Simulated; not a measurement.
# Ge2Cl6Cd2, PBE: a self-consistent calculation at fixed positions

Program: an electronic-structure code (development build), plane waves with its own PAW datasets. The cell is disordered. It was generated, and needn't be a real material.

## Input

Lengths are in Å, energies in eV and positions fractional. Keys for the starting density, mixing and convergence are left out.

```yaml
crystal:
  lattice:
    - [6.108345, 0.609464, 0.564133]
    - [0.934348, 7.430302, -0.257265]
    - [1.036508, -0.490344, 6.895243]
  atoms:
    - { symbol: Ge, position: [0.818779, 0.240706, 0.988769] }
    - { symbol: Ge, position: [0.950983, 0.258534, 0.417485] }
    - { symbol: Cl, position: [0.529263, 0.129654, 0.724375] }
    - { symbol: Cl, position: [0.236535, 0.965696, 0.050491] }
    - { symbol: Cl, position: [0.167129, 0.965561, 0.643616] }
    - { symbol: Cl, position: [0.451714, 0.353932, 0.382556] }
    - { symbol: Cl, position: [0.055051, 0.609387, 0.640018] }
    - { symbol: Cl, position: [0.615982, 0.63293, 0.90329] }
    - { symbol: Cd, position: [0.651198, 0.908693, 0.276224] }
    - { symbol: Cd, position: [0.141361, 0.529981, 0.085199] }
kpoints:
  mp_grid: { grid: [3, 3, 3], shift: [0.5, 0.0, 0.0] }
magnetization:
  spin_polarized: false
scf:
  occupations: { method: fermi_dirac }
  lower_state_search: "off"
hamiltonian:
  pseudopotentials: { kind: paw }
  xc: pbe
basis:
  ecutwfc: 420
```

## Result

- Free energy: -31575.9499 eV per cell, -3157.5950 eV per atom (its zero depends on the PAW datasets)
- Energy extrapolated to zero smearing: -31575.8587 eV per cell
- Valence electrons: 110
- k-points at the start of the run: 14
- Spin: not polarised

Electrons near each atom are the smooth valence density's integral over a sphere (radii in Å: Ge 1.40, Cl 1.28, Cd 1.40). The spheres may overlap, only waves up to 11 Å⁻¹ are summed, and the values aren't ionic charges.

| Atom | Electrons |
|---|---|
| Ge 1 | 12.15 |
| Ge 2 | 12.11 |
| Cl 3 | 6.05 |
| Cl 4 | 6.07 |
| Cl 5 | 6.05 |
| Cl 6 | 6.06 |
| Cl 7 | 6.03 |
| Cl 8 | 6.05 |
| Cd 9 | 18.38 |
| Cd 10 | 18.42 |

Long-wave Fourier components of the smooth valence density, as its integral over the cell times exp(-iG·r), in electrons:

| h k l | d, Å | Re | Im |
|---|---|---|---|
| 0 1 0 | 7.238 | 1.12 | -10.2 |
| 0 0 1 | 6.733 | 11.9 | -19.2 |
| 1 0 0 | 5.815 | 10.8 | 5.68 |
| 0 1 -1 | 5.322 | -13.3 | 7.23 |
| 1 1 0 | 5.199 | -8.54 | 5.28 |
| 1 0 1 | 5.093 | 9.96 | -2.16 |
| 0 1 1 | 4.613 | -10.7 | 2.81 |
| 1 1 1 | 4.393 | 11.8 | 17.4 |
| 1 -1 0 | 4.072 | -25.1 | 24.9 |
| 1 -1 1 | 3.969 | 15.6 | 6.86 |
| 1 0 -1 | 3.931 | -3.77 | -3.46 |
| 1 1 -1 | 3.884 | -3.80 | -10.5 |
| 0 2 0 | 3.619 | 6.41 | 2.82 |
| 1 2 0 | 3.479 | -11.8 | -35.3 |

This state isn't known to be the ground state.
